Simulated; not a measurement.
# O2HgCs2, PBE: a self-consistent calculation at fixed positions

Program: an electronic-structure code (development build), plane waves with its own PAW datasets. The cell is strained, with displaced atoms. It was generated, and needn't be a real material.

## Input

Lengths are in Å, energies in eV and positions fractional. Keys for the starting density, mixing and convergence are left out.

```yaml
crystal:
  lattice:
    - [0.001638, 4.32396, 0.000964]
    - [4.254648, 0.001638, -0.000105]
    - [2.128319, 2.161192, -7.158613]
  atoms:
    - { symbol: O, position: [0.146077, 0.130204, 0.733023] }
    - { symbol: O, position: [0.860348, 0.867282, 0.270363] }
    - { symbol: Hg, position: [0.99969, 0.992556, 0.003779] }
    - { symbol: Cs, position: [0.341175, 0.340185, 0.319635] }
    - { symbol: Cs, position: [0.656255, 0.674281, 0.685933] }
kpoints:
  mp_grid: { grid: [4, 5, 3], shift: [0.0, 0.5, 0.0] }
magnetization:
  spin_polarized: false
scf:
  occupations: { method: methfessel_paxton, width: 0.0616 }
  lower_state_search: "off"
hamiltonian:
  pseudopotentials: { kind: paw }
  xc: pbe
basis:
  ecutwfc: 420
```

## Result

- Free energy: -26289.8700 eV per cell, -5257.9740 eV per atom (its zero depends on the PAW datasets)
- Energy extrapolated to zero smearing: -26289.8700 eV per cell
- Valence electrons: 50
- k-points at the start of the run: 31
- Spin: not polarised

Electrons near each atom are the smooth valence density's integral over a sphere (radii in Å: O 0.95, Hg 1.40, Cs 1.40). The spheres may overlap, only waves up to 11 Å⁻¹ are summed, and the values aren't ionic charges.

| Atom | Electrons |
|---|---|
| O 1 | 5.61 |
| O 2 | 5.62 |
| Hg 3 | 19.03 |
| Cs 4 | 6.72 |
| Cs 5 | 6.72 |

Long-wave Fourier components of the smooth valence density, as the integral over the cell of the density times exp(-iG·r), in electrons:

| h k l | d, Å | Re | Im |
|---|---|---|---|
| 0 0 1 | 7.159 | 10.8 | -0.30 |
| 1 0 0 | 4.140 | 16.6 | -0.15 |
| 1 0 1 | 4.139 | 17.5 | -0.51 |
| 0 1 1 | 4.079 | 16.5 | 0.69 |
| 0 1 0 | 4.078 | 17.6 | 0.98 |
| 0 0 2 | 3.579 | -1.36 | -0.26 |
| 1 0 -1 | 3.205 | 11.8 | 0.58 |
| 1 0 2 | 3.204 | 12.3 | -0.47 |
| 0 1 2 | 3.176 | 11.7 | -0.42 |
| 0 1 -1 | 3.176 | 12.0 | 0.59 |
| 1 1 1 | 3.034 | 27.8 | -0.23 |
| 1 -1 0 | 3.031 | 27.7 | -0.49 |
| 1 1 0 | 2.794 | 8.01 | 0.67 |
| 1 1 2 | 2.793 | 9.09 | 0.17 |

This state isn't known to be the ground state.
